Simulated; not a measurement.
# Cu2Ag2S2, PBE: a self-consistent calculation at fixed positions

Program: an electronic-structure code (development build), plane waves with its own PAW datasets. The cell is a known structure type with other elements put in, then strained and with its atoms displaced. It was generated, and needn't be a real material.

## Input

Lengths are in Å, energies in eV and positions fractional. Keys for the starting density, mixing and convergence are left out.

```yaml
crystal:
  lattice:
    - [3.90169, 0.015803, 0.016184]
    - [0.015668, 3.883999, 0.025564]
    - [0.024877, 0.039634, 5.978074]
  atoms:
    - { symbol: Cu, position: [0.219115, 0.77672, 0.104793] }
    - { symbol: Cu, position: [0.731276, 0.246971, 0.923372] }
    - { symbol: Ag, position: [0.273167, 0.248299, 0.454251] }
    - { symbol: Ag, position: [0.764278, 0.762042, 0.531195] }
    - { symbol: S, position: [0.279354, 0.249559, 0.866914] }
    - { symbol: S, position: [0.698219, 0.726906, 0.152764] }
kpoints:
  mp_grid: { grid: [5, 5, 3], shift: [0.5, 0.5, 0.5] }
magnetization:
  spin_polarized: false
scf:
  occupations: { method: fermi_dirac }
  lower_state_search: "off"
hamiltonian:
  pseudopotentials: { kind: paw }
  xc: pbe
basis:
  ecutwfc: 420
```

## Result

- Free energy: -30231.7808 eV per cell, -5038.6301 eV per atom (its zero depends on the PAW datasets)
- Energy extrapolated to zero smearing: -30231.7623 eV per cell
- Valence electrons: 88
- k-points at the start of the run: 38
- Spin: not polarised

Electrons near each atom are the smooth valence density's integral over a sphere (radii in Å: Cu 1.40, Ag 1.40, S 1.32). The spheres may overlap, only waves up to 11 Å⁻¹ are summed, and the values aren't ionic charges.

| Atom | Electrons |
|---|---|
| Cu 1 | 19.52 |
| Cu 2 | 19.59 |
| Ag 3 | 18.06 |
| Ag 4 | 18.15 |
| S 5 | 6.26 |
| S 6 | 6.16 |

Long-wave Fourier components of the smooth valence density, as the integral over the cell of the density times exp(-iG·r), in electrons:

| h k l | d, Å | Re | Im |
|---|---|---|---|
| 0 0 1 | 5.978 | 2.68 | -4.48 |
| 1 0 0 | 3.901 | -1.49 | 0.11 |
| 0 1 0 | 3.884 | 3.73 | -0.33 |
| 1 0 1 | 3.280 | -17.3 | -0.61 |
| 0 1 1 | 3.276 | 15.3 | -3.05 |
| 1 0 -1 | 3.255 | 18.2 | 2.30 |
| 0 1 -1 | 3.237 | -13.4 | -1.25 |
| 0 0 2 | 2.989 | 33.0 | 0.09 |
| 1 1 0 | 2.764 | 0.25 | 5.19 |
| 1 -1 0 | 2.741 | 0.79 | -8.36 |
| 1 1 1 | 2.523 | 39.5 | -2.57 |
| 1 -1 -1 | 2.495 | -37.9 | -3.56 |
| 1 1 -1 | 2.494 | 42.2 | -0.45 |
| 1 -1 1 | 2.489 | -42.2 | -2.77 |

This state isn't known to be the ground state.
